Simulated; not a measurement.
# Na4Sc4Se8, a composed functional: a self-consistent calculation at fixed positions

Program: an electronic-structure code (development build), plane waves with its own PAW datasets. The cell is a slab in vacuum. It was generated, and needn't be a real material.

## Input

Lengths are in Å, energies in eV and positions fractional. Keys for the starting density, mixing and convergence are left out.

```yaml
crystal:
  lattice:
    - [3.873471, 0.0, 0.0]
    - [-0.307354, -7.296233, 0.0]
    - [0.0, 0.0, 29.27533712]
  atoms:
    - { symbol: Na, position: [0.647736, 0.919362, 0.35669845] }
    - { symbol: Na, position: [0.10707, 0.752026, 0.4808216] }
    - { symbol: Na, position: [0.681991, 0.633164, 0.58360996] }
    - { symbol: Na, position: [0.237329, 0.443446, 0.69691421] }
    - { symbol: Sc, position: [0.111586, 0.403576, 0.3539375] }
    - { symbol: Sc, position: [0.6066, 0.240988, 0.46969333] }
    - { symbol: Sc, position: [0.215582, 0.131926, 0.57767365] }
    - { symbol: Sc, position: [0.745169, 0.940989, 0.70965322] }
    - { symbol: Se, position: [0.155466, 0.698673, 0.2916148] }
    - { symbol: Se, position: [0.630473, 0.558221, 0.40821361] }
    - { symbol: Se, position: [0.170787, 0.386814, 0.51897901] }
    - { symbol: Se, position: [0.633297, 0.291057, 0.63857294] }
    - { symbol: Se, position: [0.649161, 0.244395, 0.29034679] }
    - { symbol: Se, position: [0.146076, 0.087528, 0.41718974] }
    - { symbol: Se, position: [0.708902, 0.945385, 0.53337132] }
    - { symbol: Se, position: [0.187918, 0.804906, 0.64394868] }
kpoints:
  mp_grid: { grid: [5, 3, 1], shift: [0.5, 0.5, 0.0] }
magnetization:
  spin_polarized: false
scf:
  occupations: { method: fermi_dirac }
  lower_state_search: "off"
hamiltonian:
  pseudopotentials: { kind: paw }
  xc:
    exchange: { pbe: { weight: 1.0, kappa: 0.744, mu: 0.2103 } }
    correlation: pbesol
efield:
  axis: 3
  dipole_correction: true
  amplitude: 0.233
basis:
  ecutwfc: 420
```

## Result

- Free energy: -58267.5700 eV per cell, -3641.7231 eV per atom (its zero depends on the PAW datasets)
- Energy extrapolated to zero smearing: -58267.4118 eV per cell
- Valence electrons: 208
- k-points at the start of the run: 8
- Spin: not polarised

Electrons near each atom are the smooth valence density's integral over a sphere (radii in Å: Na 1.40, Sc 1.40, Se 1.40). The spheres may overlap, only waves up to 11 Å⁻¹ are summed, and the values aren't ionic charges.

| Atom | Electrons |
|---|---|
| Na 1 | 8.26 |
| Na 2 | 8.30 |
| Na 3 | 8.30 |
| Na 4 | 8.28 |
| Sc 5 | 9.33 |
| Sc 6 | 9.52 |
| Sc 7 | 9.51 |
| Sc 8 | 9.19 |
| Se 9 | 14.67 |
| Se 10 | 15.04 |
| Se 11 | 15.22 |
| Se 12 | 15.04 |
| Se 13 | 14.74 |
| Se 14 | 15.11 |
| Se 15 | 15.15 |
| Se 16 | 14.99 |

Long-wave Fourier components of the smooth valence density, as its integral over the cell times exp(-iG·r), in electrons:

| h k l | d, Å | Re | Im |
|---|---|---|---|
| 0 0 1 | 29.275 | -142 | -7.81 |
| 0 0 2 | 14.638 | 18.0 | 0.27 |
| 0 0 3 | 9.758 | 38.0 | 10.8 |
| 0 0 4 | 7.319 | -8.49 | -5.30 |
| 0 1 0 | 7.296 | 0.77 | -11.5 |
| 0 1 1 | 7.080 | -6.46 | 20.8 |
| 0 1 -1 | 7.080 | 1.62 | 0.72 |
| 0 1 2 | 6.530 | 9.19 | -16.8 |
| 0 1 -2 | 6.530 | 2.38 | -0.31 |
| 0 0 5 | 5.855 | -24.2 | -9.74 |
| 0 1 3 | 5.843 | -7.48 | 5.96 |
| 0 1 -3 | 5.843 | -6.32 | 4.71 |
| 0 1 4 | 5.167 | 3.80 | -2.56 |
| 0 1 -4 | 5.167 | 2.47 | -2.39 |

This state isn't known to be the ground state.
